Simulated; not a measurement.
# H8Ru2Mg4Cd, PBE: a self-consistent calculation at fixed positions

Program: an electronic-structure code (development build), plane waves with its own PAW datasets. The cell is a crystal's, with a point defect. It was generated, and needn't be a real material.

## Input

Lengths are in Å, energies in eV and positions fractional. Keys for the starting density, mixing and convergence are left out.

```yaml
crystal:
  lattice:
    - [3.660713, 4.456694, 0.036258]
    - [3.526929, -4.345271, 0.017721]
    - [-0.037168, -0.010631, -4.937626]
  atoms:
    - { symbol: H, position: [0.278864, 0.700731, 0.48388] }
    - { symbol: H, position: [0.750285, 0.300922, 0.998148] }
    - { symbol: H, position: [0.707991, 0.288742, 0.478871] }
    - { symbol: H, position: [0.280766, 0.730388, 0.996487] }
    - { symbol: Ru, position: [0.119298, 0.855531, 0.780831] }
    - { symbol: Ru, position: [0.868286, 0.157111, 0.234466] }
    - { symbol: H, position: [0.868749, 0.667807, 0.787896] }
    - { symbol: H, position: [0.132663, 0.359393, 0.240226] }
    - { symbol: H, position: [0.646026, 0.890836, 0.261001] }
    - { symbol: H, position: [0.364011, 0.151663, 0.761576] }
    - { symbol: Mg, position: [0.664431, 0.924032, 0.729857] }
    - { symbol: Mg, position: [0.350326, 0.071305, 0.271461] }
    - { symbol: Mg, position: [0.933714, 0.651496, 0.28693] }
    - { symbol: Mg, position: [0.068624, 0.342809, 0.751548] }
    - { symbol: Cd, position: [0.555703, 0.37157, 0.775431] }
kpoints:
  mp_grid: { grid: [3, 4, 4], shift: [0.0, 0.5, 0.0] }
magnetization:
  spin_polarized: false
scf:
  occupations: { method: fermi_dirac }
  lower_state_search: "off"
hamiltonian:
  pseudopotentials: { kind: paw }
  xc: pbe
basis:
  ecutwfc: 420
```

## Result

- Free energy: -27833.3840 eV per cell, -1855.5589 eV per atom (its zero depends on the PAW datasets)
- Energy extrapolated to zero smearing: -27833.3539 eV per cell
- Valence electrons: 100
- k-points at the start of the run: 24
- Spin: not polarised

Electrons near each atom are the smooth valence density's integral over a sphere (radii in Å: H 0.66, Ru 1.40, Mg 1.40, Cd 1.40). The spheres may overlap, only waves up to 11 Å⁻¹ are summed, and the values aren't ionic charges.

| Atom | Electrons |
|---|---|
| H 1 | 0.59 |
| H 2 | 0.79 |
| H 3 | 0.70 |
| H 4 | 0.68 |
| Ru 5 | 15.40 |
| Ru 6 | 15.47 |
| H 7 | 0.74 |
| H 8 | 0.68 |
| H 9 | 0.66 |
| H 10 | 0.80 |
| Mg 11 | 9.03 |
| Mg 12 | 8.94 |
| Mg 13 | 9.00 |
| Mg 14 | 9.07 |
| Cd 15 | 19.35 |

Long-wave Fourier components of the smooth valence density, as its integral over the cell times exp(-iG·r), in electrons:

| h k l | d, Å | Re | Im |
|---|---|---|---|
| 1 0 0 | 5.651 | 8.94 | 7.11 |
| 0 1 0 | 5.483 | 8.97 | -13.1 |
| 0 0 1 | 4.937 | 2.77 | 16.6 |
| 1 -1 0 | 4.399 | -4.86 | -14.9 |
| 1 0 -1 | 3.744 | -4.53 | 12.4 |
| 1 0 1 | 3.692 | 4.44 | -13.4 |
| 0 1 -1 | 3.686 | 1.40 | 7.40 |
| 0 1 1 | 3.653 | -2.47 | -12.0 |
| 1 1 0 | 3.592 | 9.37 | 7.08 |
| 1 -1 -1 | 3.291 | -6.22 | -10.5 |
| 1 -1 1 | 3.278 | 8.12 | 7.45 |
| 1 1 -1 | 2.926 | 15.9 | -11.7 |
| 1 1 1 | 2.884 | -1.34 | 11.4 |
| 2 0 0 | 2.825 | 10.8 | -7.79 |

This state isn't known to be the ground state.
